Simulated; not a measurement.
# NMo, B3LYP: a self-consistent calculation at fixed positions

Program: an electronic-structure code (development build), plane waves with its own PAW datasets. The cell is a known structure type with other elements put in, then strained and with its atoms displaced. It was generated, and needn't be a real material.

## Input

Lengths are in Å, energies in eV and positions fractional. Keys for the starting density, mixing and convergence are left out.

```yaml
crystal:
  lattice:
    - [1.435481, 2.483277, -0.033404]
    - [-1.522889, 2.533742, -0.048076]
    - [0.014398, -0.046162, 2.763988]
  atoms:
    - { symbol: "N", position: [0.959069, 0.018047, 0.029643] }
    - { symbol: Mo, position: [0.326754, 0.353401, 0.498971], spin: 2.0 }
kpoints:
  mp_grid: { grid: [4, 4, 4], shift: [0, 0, 0] }
magnetization:
  spin_polarized: true
scf:
  occupations: { method: fermi_dirac, width: 0.0858 }
hamiltonian:
  pseudopotentials: { kind: paw }
  xc: b3lyp
basis:
  ecutwfc: 420
```

## Result

The hybrid ran on the mesh above. Its free energy and density were then corrected to a 7×7×6 mesh, by adding the change that a BLYP run showed between the two meshes.

- Free energy: -5352.9847 eV per cell, -2676.4923 eV per atom (its zero depends on the PAW datasets)
- Valence electrons: 19
- k-points at the start of the run: 36
- Spin: collinear
- Total spin moment of the cell: about 0.0 μB

Electrons near each atom are the smooth valence density's integral over a sphere (radii in Å: N 1.02, Mo 1.40). The spheres may overlap, only waves up to 11 Å⁻¹ are summed, and the values aren't ionic charges. The spin moments are the program's own, from other spheres that don't overlap.

| Atom | Electrons | Spin moment, μB |
|---|---|---|
| N 1 | 5.08 | 0.00 |
| Mo 2 | 13.13 | -0.02 |

Long-wave Fourier components of the smooth valence density, as the integral over the cell of the density times exp(-iG·r), in electrons:

| h k l | d, Å | Re | Im |
|---|---|---|---|
| 0 0 1 | 2.763 | -4.01 | -0.65 |
| 0 1 0 | 2.586 | -0.96 | -5.46 |
| 1 0 0 | 2.510 | -0.13 | -4.74 |
| 1 1 0 | 2.506 | 0.19 | 5.98 |
| 0 1 -1 | 1.912 | 4.37 | 3.29 |
| 1 1 -1 | 1.887 | 3.41 | -2.89 |
| 1 0 -1 | 1.865 | 3.44 | 4.12 |
| 0 1 1 | 1.865 | 4.04 | 2.48 |
| 1 0 1 | 1.850 | 3.52 | 3.43 |
| 1 1 1 | 1.827 | 3.32 | -3.33 |
| 1 -1 0 | 1.478 | 2.98 | 0.72 |
| 1 2 0 | 1.476 | 3.06 | -0.41 |
| 2 1 0 | 1.434 | 2.72 | 0.29 |
| 0 0 2 | 1.381 | 2.52 | -0.28 |

This state isn't known to be the ground state. The atoms' spin moments are those before the correction to the finer mesh.
